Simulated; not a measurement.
# Cs2PbCl6, r2SCAN: a self-consistent calculation at fixed positions

Program: an electronic-structure code (development build), plane waves with its own PAW datasets. The cell is a known structure type with other elements put in, at an estimated volume, with no exact symmetry. It was generated, and needn't be a real material.

## Input

Lengths are in Å, energies in eV and positions fractional. Keys for the starting density, mixing and convergence are left out.

```yaml
crystal:
  lattice:
    - [0.07624931, 5.45316557, 5.32340044]
    - [5.2944002, 0.11963107, 5.28001868]
    - [5.33239712, 5.44778074, 0.08163313]
  atoms:
    - { symbol: Cs, position: [0.245062, 0.255251, 0.252073] }
    - { symbol: Cs, position: [0.725115, 0.756012, 0.757493] }
    - { symbol: Pb, position: [0.000433, 0.981765, 0.011795] }
    - { symbol: Cl, position: [0.759687, 0.236898, 0.268378] }
    - { symbol: Cl, position: [0.248387, 0.733867, 0.245225] }
    - { symbol: Cl, position: [0.242416, 0.772854, 0.770677] }
    - { symbol: Cl, position: [0.770067, 0.241079, 0.74323] }
    - { symbol: Cl, position: [0.256092, 0.222813, 0.750171] }
    - { symbol: Cl, position: [0.739974, 0.734335, 0.275516] }
kpoints:
  mp_grid: { grid: [3, 3, 3], shift: [0.5, 0.0, 0.5] }
magnetization:
  spin_polarized: false
scf:
  occupations: { method: fermi_dirac }
  lower_state_search: "off"
hamiltonian:
  pseudopotentials: { kind: paw }
  xc: r2scan
basis:
  ecutwfc: 500
```

## Result

- Free energy: -29807.8499 eV per cell, -3311.9833 eV per atom (its zero depends on the PAW datasets)
- Energy extrapolated to zero smearing: -29807.8495 eV per cell
- Valence electrons: 74
- k-points at the start of the run: 14
- Spin: not polarised

Electrons near each atom are the smooth valence density's integral over a sphere (radii in Å: Cs 1.40, Pb 1.40, Cl 1.28). The spheres may overlap, only waves up to 11 Å⁻¹ are summed, and the values aren't ionic charges.

| Atom | Electrons |
|---|---|
| Cs 1 | 6.67 |
| Cs 2 | 6.68 |
| Pb 3 | 11.87 |
| Cl 4 | 6.13 |
| Cl 5 | 6.18 |
| Cl 6 | 6.24 |
| Cl 7 | 6.15 |
| Cl 8 | 6.18 |
| Cl 9 | 6.15 |

Long-wave Fourier components of the smooth valence density, as the integral over the cell of the density times exp(-iG·r), in electrons:

| h k l | d, Å | Re | Im |
|---|---|---|---|
| 1 1 1 | 6.235 | 14.7 | 0.38 |
| 1 0 0 | 6.118 | 11.5 | -0.15 |
| 0 0 1 | 6.109 | 10.7 | -0.79 |
| 0 1 0 | 6.053 | 12.9 | 1.24 |
| 1 0 1 | 5.389 | 10.0 | -3.63 |
| 0 1 1 | 5.274 | 10.2 | 4.86 |
| 1 1 0 | 5.260 | 10.1 | -1.34 |
| 1 1 2 | 3.810 | 8.86 | 1.23 |
| 2 1 1 | 3.809 | 8.36 | -0.85 |
| 1 2 1 | 3.737 | 8.66 | 2.39 |
| 1 -1 0 | 3.730 | 8.30 | -0.01 |
| 0 1 -1 | 3.721 | 8.19 | 0.13 |
| 1 0 -1 | 3.712 | 8.24 | -1.04 |
| 2 1 2 | 3.279 | 7.10 | -0.50 |

This state isn't known to be the ground state.
